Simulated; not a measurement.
# Ag4In2La2, a composed functional: a self-consistent calculation at fixed positions

Program: an electronic-structure code (development build), plane waves with its own PAW datasets. The cell is strained, with displaced atoms. It was generated, and needn't be a real material.

## Input

Lengths are in Å, energies in eV and positions fractional. Keys for the starting density, mixing and convergence are left out.

```yaml
crystal:
  lattice:
    - [-3.725372, 7.233427, 3.365784]
    - [3.537492, -0.142987, 3.463878]
    - [3.429553, 3.486328, -0.035048]
  atoms:
    - { symbol: Ag, position: [0.121227, 0.372485, 0.272529] }
    - { symbol: Ag, position: [0.627987, 0.876929, 0.239506] }
    - { symbol: Ag, position: [0.370178, 0.122213, 0.750418] }
    - { symbol: Ag, position: [0.877179, 0.631157, 0.754129] }
    - { symbol: In, position: [0.002865, 5.8e-05, 0.013281] }
    - { symbol: In, position: [0.492908, 0.494586, 0.00142] }
    - { symbol: La, position: [0.249345, 0.749055, 0.500638] }
    - { symbol: La, position: [0.750435, 0.236404, 0.513615] }
kpoints:
  mp_grid: { grid: [1, 3, 3], shift: [0, 0, 0] }
magnetization:
  spin_polarized: false
scf:
  occupations: { method: fermi_dirac }
hamiltonian:
  pseudopotentials: { kind: paw }
  xc: { preset: r2scan0, exx: 0.227 }
basis:
  ecutwfc: 500
```

## Result

The hybrid ran on the mesh above. Its free energy and density were then corrected to a 3×4×5 mesh, by adding the change that an r2SCAN run showed between the two meshes.

- Free energy: -54169.3222 eV per cell, -6771.1653 eV per atom (its zero depends on the PAW datasets)
- Valence electrons: 124
- k-points at the start of the run: 5
- Spin: not polarised

Electrons near each atom are the smooth valence density's integral over a sphere (radii in Å: Ag 1.40, In 1.40, La 1.40). The spheres may overlap, only waves up to 11 Å⁻¹ are summed, and the values aren't ionic charges.

| Atom | Electrons |
|---|---|
| Ag 1 | 18.21 |
| Ag 2 | 18.19 |
| Ag 3 | 18.20 |
| Ag 4 | 18.19 |
| In 5 | 11.50 |
| In 6 | 11.48 |
| La 7 | 8.24 |
| La 8 | 8.23 |

Long-wave Fourier components of the smooth valence density, as the integral over the cell of the density times exp(-iG·r), in electrons:

| h k l | d, Å | Re | Im |
|---|---|---|---|
| 1 0 0 | 8.209 | 1.17 | -0.76 |
| 1 0 1 | 4.261 | -1.60 | 1.29 |
| 0 1 0 | 4.240 | 1.43 | 0.00 |
| 0 1 1 | 4.182 | 1.15 | 1.69 |
| 1 -1 0 | 4.181 | 7.41 | 0.49 |
| 2 0 0 | 4.104 | 6.46 | 0.48 |
| 0 0 1 | 4.019 | 6.22 | -0.16 |
| 1 1 1 | 3.966 | 7.42 | -0.34 |
| 2 0 1 | 3.582 | -28.9 | 0.07 |
| 1 -1 -1 | 3.526 | -28.7 | -1.27 |
| 1 1 0 | 3.456 | -28.8 | 0.91 |
| 2 -1 0 | 3.362 | -1.29 | -0.50 |
| 1 0 -1 | 3.187 | -2.30 | 2.16 |
| 2 1 1 | 3.167 | -0.79 | -4.31 |

This state isn't known to be the ground state.
